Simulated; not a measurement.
# S2Sn, LDA with spin-orbit coupling: a self-consistent calculation at fixed positions

Program: an electronic-structure code (development build), plane waves with its own PAW datasets. The cell matches entry 7038069 of the Crystallography Open Database, at 0.994 times its volume per atom.

## Input

Lengths are in Å, energies in eV and positions fractional. Keys for the starting density, mixing and convergence are left out.

```yaml
crystal:
  lattice:
    - [3.61415339, 0.0, 0.0]
    - [-1.8070767, 3.12994765, 0.0]
    - [0.0, 0.0, 5.63853836]
  atoms:
    - { symbol: S, position: [0.6667, 0.3333, 0.7435] }
    - { symbol: S, position: [0.3333, 0.6667, 0.2565] }
    - { symbol: Sn, position: [0.0, 0.0, 0.0] }
kpoints:
  mp_grid: { grid: [6, 6, 3], shift: [0.0, 0.0, 0.5] }
magnetization:
  noncollinear: true
  spin_orbit: true
scf:
  occupations: { method: cold, width: 0.2292 }
hamiltonian:
  pseudopotentials: { kind: paw_fr }
  xc: lda
basis:
  ecutwfc: 420
```

## Result

- Free energy: -7621.8402 eV per cell, -2540.6134 eV per atom (its zero depends on the PAW datasets)
- Energy extrapolated to zero smearing: -7621.8402 eV per cell
- Valence electrons: 26
- k-points at the start of the run: 34
- Spin: spinor wavefunctions, with every site's spin moment under 0.01 μB

Electrons near each atom are the smooth valence density's integral over a sphere (radii in Å: S 1.32, Sn 1.40). The spheres may overlap, only waves up to 11 Å⁻¹ are summed, and the values aren't ionic charges.

| Atom | Electrons |
|---|---|
| S 1 | 5.31 |
| S 2 | 5.31 |
| Sn 3 | 12.39 |

Long-wave Fourier components of the smooth valence density, as its integral over the cell times exp(-iG·r), in electrons:

| h k l | d, Å | Re | Im |
|---|---|---|---|
| 0 0 1 | 5.638 | 11.2 | 0.00 |
| 1 -1 0 | 3.130 | 5.57 | 0.00 |
| 0 1 0 | 3.130 | 5.57 | 0.00 |
| 1 0 0 | 3.130 | 5.57 | 0.00 |
| 0 0 2 | 2.819 | 3.12 | 0.00 |
| 1 -1 1 | 2.737 | 11.4 | 0.00 |
| 1 -1 -1 | 2.737 | 3.69 | 0.00 |
| 0 1 1 | 2.737 | 11.4 | 0.00 |
| 0 1 -1 | 2.737 | 3.69 | 0.00 |
| 1 0 1 | 2.737 | 3.69 | 0.00 |
| 1 0 -1 | 2.737 | 11.4 | 0.00 |
| 1 -1 2 | 2.095 | 6.54 | 0.00 |
| 1 -1 -2 | 2.095 | 6.56 | 0.00 |
| 0 1 2 | 2.095 | 6.54 | 0.00 |

This state isn't known to be the ground state.
